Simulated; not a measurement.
# Re8, r2SCAN: a self-consistent calculation at fixed positions

Program: an electronic-structure code (development build), plane waves with its own PAW datasets. The cell is disordered. It was generated, and needn't be a real material.

## Input

Lengths are in Å, energies in eV and positions fractional. Keys for the starting density, mixing and convergence are left out.

```yaml
crystal:
  lattice:
    - [5.636507, 0.454527, 0.160912]
    - [-1.108374, 4.992503, -0.333136]
    - [0.439371, -0.050055, 4.422983]
  atoms:
    - { symbol: Re, position: [0.926918, 0.80512, 0.762922] }
    - { symbol: Re, position: [0.25067, 0.88257, 0.320536] }
    - { symbol: Re, position: [0.65074, 0.377194, 0.676495] }
    - { symbol: Re, position: [0.841509, 0.074868, 0.26075] }
    - { symbol: Re, position: [0.138898, 0.424154, 0.504011] }
    - { symbol: Re, position: [0.592303, 0.601573, 0.210568] }
    - { symbol: Re, position: [0.244945, 0.234528, 0.964229] }
    - { symbol: Re, position: [0.456689, 0.81792, 0.779976] }
kpoints:
  mp_grid: { grid: [3, 4, 4], shift: [0.5, 0.0, 0.5] }
magnetization:
  spin_polarized: false
scf:
  occupations: { method: fermi_dirac, width: 0.0286 }
  lower_state_search: "off"
hamiltonian:
  pseudopotentials: { kind: paw }
  xc: r2scan
basis:
  ecutwfc: 500
```

## Result

- Free energy: -87040.5456 eV per cell, -10880.0682 eV per atom (its zero depends on the PAW datasets)
- Energy extrapolated to zero smearing: -87040.5363 eV per cell
- Valence electrons: 120
- k-points at the start of the run: 24
- Spin: not polarised

Electrons near each atom are the smooth valence density's integral over a sphere (radii in Å: Re 1.40). The spheres may overlap, only waves up to 11 Å⁻¹ are summed, and the values aren't ionic charges.

| Atom | Electrons |
|---|---|
| Re 1 | 14.07 |
| Re 2 | 14.21 |
| Re 3 | 14.14 |
| Re 4 | 14.03 |
| Re 5 | 14.17 |
| Re 6 | 14.12 |
| Re 7 | 14.20 |
| Re 8 | 14.12 |

Long-wave Fourier components of the smooth valence density, as its integral over the cell times exp(-iG·r), in electrons:

| h k l | d, Å | Re | Im |
|---|---|---|---|
| 1 0 0 | 5.566 | -3.36 | -4.90 |
| 0 1 0 | 5.058 | 0.86 | 6.19 |
| 0 0 1 | 4.395 | -5.08 | 2.83 |
| 1 -1 0 | 4.008 | 12.0 | 3.31 |
| 1 0 1 | 3.658 | -8.94 | -3.56 |
| 1 1 0 | 3.525 | 6.55 | -10.6 |
| 0 1 -1 | 3.459 | 10.2 | 5.78 |
| 1 0 -1 | 3.273 | -4.46 | 1.85 |
| 1 -1 1 | 3.204 | 25.9 | -4.77 |
| 0 1 1 | 3.192 | 5.20 | -6.57 |
| 2 0 0 | 2.783 | -7.78 | -5.09 |
| 1 1 1 | 2.771 | -12.9 | -14.6 |
| 1 -1 -1 | 2.767 | 3.91 | 0.29 |
| 1 1 -1 | 2.729 | 0.95 | 7.02 |

This state isn't known to be the ground state.
